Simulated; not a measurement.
# Sn3Mn2Cu4F2N2H4, PBE: a self-consistent calculation at fixed positions

Program: an electronic-structure code (development build), plane waves with its own PAW datasets. The cell is a stack of two films. It was generated, and needn't be a real material.

## Input

Lengths are in Å, energies in eV and positions fractional. Keys for the starting density, mixing and convergence are left out.

```yaml
crystal:
  lattice:
    - [3.871472, 0.008084, -0.00834]
    - [-1.926041, 4.635127, -0.080478]
    - [-0.02654, -0.224601, 12.25094]
  atoms:
    - { symbol: Sn, position: [0.100049, 0.897281, 0.247994] }
    - { symbol: Sn, position: [0.424543, 0.576793, 0.529604] }
    - { symbol: Mn, position: [0.373856, 0.563158, 0.10424] }
    - { symbol: Mn, position: [0.721234, 0.225707, 0.384171] }
    - { symbol: Cu, position: [0.721231, 0.238962, 0.177554] }
    - { symbol: Cu, position: [0.073781, 0.899948, 0.443558] }
    - { symbol: Cu, position: [0.080743, 0.909216, 0.032787] }
    - { symbol: Cu, position: [0.381265, 0.547542, 0.309311] }
    - { symbol: Sn, position: [0.835537, 0.014774, 0.930356] }
    - { symbol: F, position: [0.669732, 0.684554, 0.837365] }
    - { symbol: F, position: [0.807828, 0.031178, 0.641425] }
    - { symbol: "N", position: [0.371631, 0.115976, 0.829204] }
    - { symbol: "N", position: [0.094547, 0.573501, 0.603753] }
    - { symbol: H, position: [0.357303, 0.128492, 0.748718] }
    - { symbol: H, position: [0.115672, 0.625288, 0.694514] }
    - { symbol: H, position: [0.4897, 0.343484, 0.83108] }
    - { symbol: H, position: [0.008565, 0.413907, 0.614343] }
kpoints:
  mp_grid: { grid: [5, 4, 2], shift: [0.0, 0.5, 0.0] }
magnetization:
  spin_polarized: false
scf:
  occupations: { method: fermi_dirac }
  lower_state_search: "off"
hamiltonian:
  pseudopotentials: { kind: paw }
  xc: pbe
basis:
  ecutwfc: 420
```

## Result

- Free energy: -54798.7962 eV per cell, -3223.4586 eV per atom (its zero depends on the PAW datasets)
- Energy extrapolated to zero smearing: -54798.5532 eV per cell
- Valence electrons: 176
- k-points at the start of the run: 20
- Spin: not polarised

Electrons near each atom are the smooth valence density's integral over a sphere (radii in Å: Sn 1.40, Mn 1.40, Cu 1.40, F 0.96, N 1.02, H 0.66). The spheres may overlap, only waves up to 11 Å⁻¹ are summed, and the values aren't ionic charges.

| Atom | Electrons |
|---|---|
| Sn 1 | 12.46 |
| Sn 2 | 13.38 |
| Mn 3 | 14.22 |
| Mn 4 | 14.33 |
| Cu 5 | 18.51 |
| Cu 6 | 18.58 |
| Cu 7 | 19.86 |
| Cu 8 | 18.61 |
| Sn 9 | 13.69 |
| F 10 | 6.78 |
| F 11 | 6.64 |
| N 12 | 5.23 |
| N 13 | 6.05 |
| H 14 | 1.00 |
| H 15 | 0.75 |
| H 16 | 0.92 |
| H 17 | 1.68 |

Long-wave Fourier components of the smooth valence density, as its integral over the cell times exp(-iG·r), in electrons:

| h k l | d, Å | Re | Im |
|---|---|---|---|
| 0 0 1 | 12.245 | -0.90 | -46.4 |
| 0 0 2 | 6.122 | 10.0 | 5.47 |
| 0 1 0 | 4.637 | 15.1 | 12.6 |
| 0 1 -1 | 4.390 | 21.5 | -9.98 |
| 0 1 1 | 4.285 | 8.69 | 7.54 |
| 0 0 3 | 4.082 | -2.70 | -2.97 |
| 0 1 -2 | 3.763 | 19.4 | 6.16 |
| 0 1 2 | 3.633 | 15.8 | 30.9 |
| 1 0 0 | 3.578 | 7.20 | -3.61 |
| 1 -1 0 | 3.567 | 13.9 | 3.61 |
| 1 0 -1 | 3.451 | 12.6 | 2.17 |
| 1 -1 1 | 3.434 | 2.26 | 6.61 |
| 1 0 1 | 3.418 | -6.25 | 9.24 |
| 1 -1 -1 | 3.416 | 12.2 | -13.9 |

This state isn't known to be the ground state.
